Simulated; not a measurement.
# Bi2Cd2I2As4, PBEsol: a self-consistent calculation at fixed positions

Program: an electronic-structure code (development build), plane waves with its own PAW datasets. The cell is a known structure type with other elements put in, then strained and with its atoms displaced. It was generated, and needn't be a real material.

## Input

Lengths are in Å, energies in eV and positions fractional. Keys for the starting density, mixing and convergence are left out.

```yaml
crystal:
  lattice:
    - [0.030683, 4.139554, 0.067732]
    - [6.659734, -2.01979, 0.095448]
    - [-0.039968, -0.163528, -10.027656]
  atoms:
    - { symbol: Bi, position: [0.221813, 0.547028, 0.326219] }
    - { symbol: Bi, position: [0.704243, 0.417992, 0.698523] }
    - { symbol: Cd, position: [0.000926, 0.040653, 0.497998] }
    - { symbol: Cd, position: [0.990661, 0.97836, 0.997985] }
    - { symbol: I, position: [0.336091, 0.665193, 0.894696] }
    - { symbol: I, position: [0.646502, 0.269693, 0.103758] }
    - { symbol: As, position: [0.984155, 0.878542, 0.267051] }
    - { symbol: As, position: [0.006593, 0.133446, 0.692138] }
    - { symbol: As, position: [0.365648, 0.729661, 0.599326] }
    - { symbol: As, position: [0.652818, 0.249795, 0.443962] }
kpoints:
  mp_grid: { grid: [5, 3, 2], shift: [0.5, 0.0, 0.5] }
magnetization:
  spin_polarized: false
scf:
  occupations: { method: methfessel_paxton, width: 0.0157 }
  lower_state_search: "off"
hamiltonian:
  pseudopotentials: { kind: paw }
  xc: pbesol
basis:
  ecutwfc: 420
```

## Result

- Free energy: -74964.5657 eV per cell, -7496.4566 eV per atom (its zero depends on the PAW datasets)
- Energy extrapolated to zero smearing: -74964.5656 eV per cell
- Valence electrons: 164
- k-points at the start of the run: 15
- Spin: not polarised

Electrons near each atom are the smooth valence density's integral over a sphere (radii in Å: Bi 1.40, Cd 1.40, I 1.40, As 1.40). The spheres may overlap, only waves up to 11 Å⁻¹ are summed, and the values aren't ionic charges.

| Atom | Electrons |
|---|---|
| Bi 1 | 12.72 |
| Bi 2 | 12.84 |
| Cd 3 | 19.43 |
| Cd 4 | 18.57 |
| I 5 | 15.07 |
| I 6 | 15.06 |
| As 7 | 13.85 |
| As 8 | 14.54 |
| As 9 | 13.74 |
| As 10 | 14.06 |

Long-wave Fourier components of the smooth valence density, as its integral over the cell times exp(-iG·r), in electrons:

| h k l | d, Å | Re | Im |
|---|---|---|---|
| 0 0 1 | 10.021 | -17.2 | 3.53 |
| 0 1 0 | 6.674 | 19.9 | -7.49 |
| 0 1 -1 | 5.615 | 0.60 | 15.1 |
| 0 1 1 | 5.497 | -2.37 | 4.41 |
| 0 0 2 | 5.011 | 17.0 | -6.23 |
| 0 1 -2 | 4.052 | 43.4 | 1.61 |
| 1 0 0 | 3.968 | 25.1 | 1.38 |
| 0 1 2 | 3.963 | 10.0 | -15.2 |
| 1 -1 0 | 3.936 | 9.27 | 7.29 |
| 1 0 -1 | 3.738 | -8.12 | 6.31 |
| 1 -1 -1 | 3.694 | 19.5 | -8.10 |
| 1 0 1 | 3.643 | 1.15 | -6.05 |
| 1 -1 1 | 3.634 | -13.7 | -6.26 |
| 0 0 3 | 3.340 | 18.1 | 2.15 |

This state isn't known to be the ground state.
